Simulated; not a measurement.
# PdY, r2SCAN: a self-consistent calculation at fixed positions

Program: an electronic-structure code (development build), plane waves with its own PAW datasets. The cell is a known structure type with other elements put in, at an estimated volume. It was generated, and needn't be a real material.

## Input

Lengths are in Å, energies in eV and positions fractional. Keys for the starting density, mixing and convergence are left out.

```yaml
crystal:
  lattice:
    - [0.0, 2.84208742, 2.84208742]
    - [2.84208742, 0.0, 2.84208742]
    - [2.84208742, 2.84208742, 0.0]
  atoms:
    - { symbol: Pd, position: [0.0, 0.0, 0.0] }
    - { symbol: "Y", position: [0.5, 0.5, 0.5] }
kpoints:
  mp_grid: { grid: [6, 6, 6], shift: [0.0, 0.0, 0.0] }
magnetization:
  spin_polarized: false
scf:
  occupations: { method: gaussian, width: 0.1395 }
  lower_state_search: "off"
hamiltonian:
  pseudopotentials: { kind: paw }
  xc: r2scan
basis:
  ecutwfc: 500
```

## Result

- Free energy: -10846.9252 eV per cell, -5423.4626 eV per atom (its zero depends on the PAW datasets)
- Energy extrapolated to zero smearing: -10846.9153 eV per cell
- Valence electrons: 29
- k-points at the start of the run: 16
- Spin: not polarised

Electrons near each atom are the smooth valence density's integral over a sphere (radii in Å: Pd 1.40, Y 1.40). The spheres may overlap, only waves up to 11 Å⁻¹ are summed, and the values aren't ionic charges.

| Atom | Electrons |
|---|---|
| Pd 1 | 17.47 |
| Y 2 | 8.90 |

Long-wave Fourier components of the smooth valence density, as the integral over the cell of the density times exp(-iG·r), in electrons:

| h k l | d, Å | Re | Im |
|---|---|---|---|
| 0 0 1 | 3.282 | 6.77 | 0.00 |
| 0 1 0 | 3.282 | 6.77 | 0.00 |
| 1 0 0 | 3.282 | 6.77 | 0.00 |
| 1 1 1 | 3.282 | 6.77 | 0.00 |
| 0 1 1 | 2.842 | 16.0 | 0.00 |
| 1 0 1 | 2.842 | 16.0 | 0.00 |
| 1 1 0 | 2.842 | 16.0 | 0.00 |
| 0 1 -1 | 2.010 | 10.3 | 0.00 |
| 1 0 -1 | 2.010 | 10.3 | 0.00 |
| 1 1 2 | 2.010 | 10.3 | 0.00 |
| 1 2 1 | 2.010 | 10.3 | 0.00 |
| 1 -1 0 | 2.010 | 10.3 | 0.00 |
| 2 1 1 | 2.010 | 10.3 | 0.00 |
| 0 1 2 | 1.714 | 3.65 | 0.00 |

This state isn't known to be the ground state.
